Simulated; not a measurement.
# NaScO2, RPBE: a self-consistent calculation at fixed positions

Program: an electronic-structure code (development build), plane waves with its own PAW datasets. The cell is strained, with displaced atoms. It was generated, and needn't be a real material.

## Input

Lengths are in Å, energies in eV and positions fractional. Keys for the starting density, mixing and convergence are left out.

```yaml
crystal:
  lattice:
    - [3.101525, 0.019474, 0.011472]
    - [-1.533897, 2.633659, -0.015443]
    - [0.008407, -1.781462, 5.240721]
  atoms:
    - { symbol: Na, position: [0.5124, 0.018562, 0.495676] }
    - { symbol: Sc, position: [0.056319, 0.02001, 0.000739] }
    - { symbol: O, position: [0.290038, 0.506401, 0.78419] }
    - { symbol: O, position: [0.724598, 0.503203, 0.217347] }
kpoints:
  mp_grid: { grid: [7, 7, 4], shift: [0.5, 0.5, 0.5] }
magnetization:
  spin_polarized: false
scf:
  occupations: { method: fermi_dirac, width: 0.0336 }
  lower_state_search: "off"
hamiltonian:
  pseudopotentials: { kind: paw }
  xc: rpbe
basis:
  ecutwfc: 420
```

## Result

- Free energy: -4773.3496 eV per cell, -1193.3374 eV per atom (its zero depends on the PAW datasets)
- Energy extrapolated to zero smearing: -4773.3496 eV per cell
- Valence electrons: 32
- k-points at the start of the run: 98
- Spin: not polarised

Electrons near each atom are the smooth valence density's integral over a sphere (radii in Å: Na 1.40, Sc 1.40, O 0.95). The spheres may overlap, only waves up to 11 Å⁻¹ are summed, and the values aren't ionic charges.

| Atom | Electrons |
|---|---|
| Na 1 | 8.66 |
| Sc 2 | 10.31 |
| O 3 | 5.77 |
| O 4 | 5.79 |

Long-wave Fourier components of the smooth valence density, as the integral over the cell of the density times exp(-iG·r), in electrons:

| h k l | d, Å | Re | Im |
|---|---|---|---|
| 0 0 1 | 5.234 | 3.20 | -0.26 |
| 1 0 0 | 2.652 | -2.73 | -1.39 |
| 1 -1 0 | 2.619 | 0.80 | -1.54 |
| 0 0 2 | 2.617 | 4.35 | 0.36 |
| 0 1 -1 | 2.610 | -2.34 | 0.27 |
| 1 0 -1 | 2.542 | 3.21 | -2.20 |
| 1 -1 1 | 2.527 | 4.06 | -0.70 |
| 0 1 0 | 2.499 | 3.48 | -1.15 |
| 1 0 1 | 2.222 | 16.6 | -2.25 |
| 0 1 -2 | 2.200 | 16.6 | -1.63 |
| 1 -1 -1 | 2.192 | 17.2 | -1.03 |
| 1 0 -2 | 2.040 | -2.75 | -0.67 |
| 1 -1 2 | 2.040 | -4.93 | -1.40 |
| 0 1 1 | 2.015 | -2.60 | -0.01 |

This state isn't known to be the ground state.
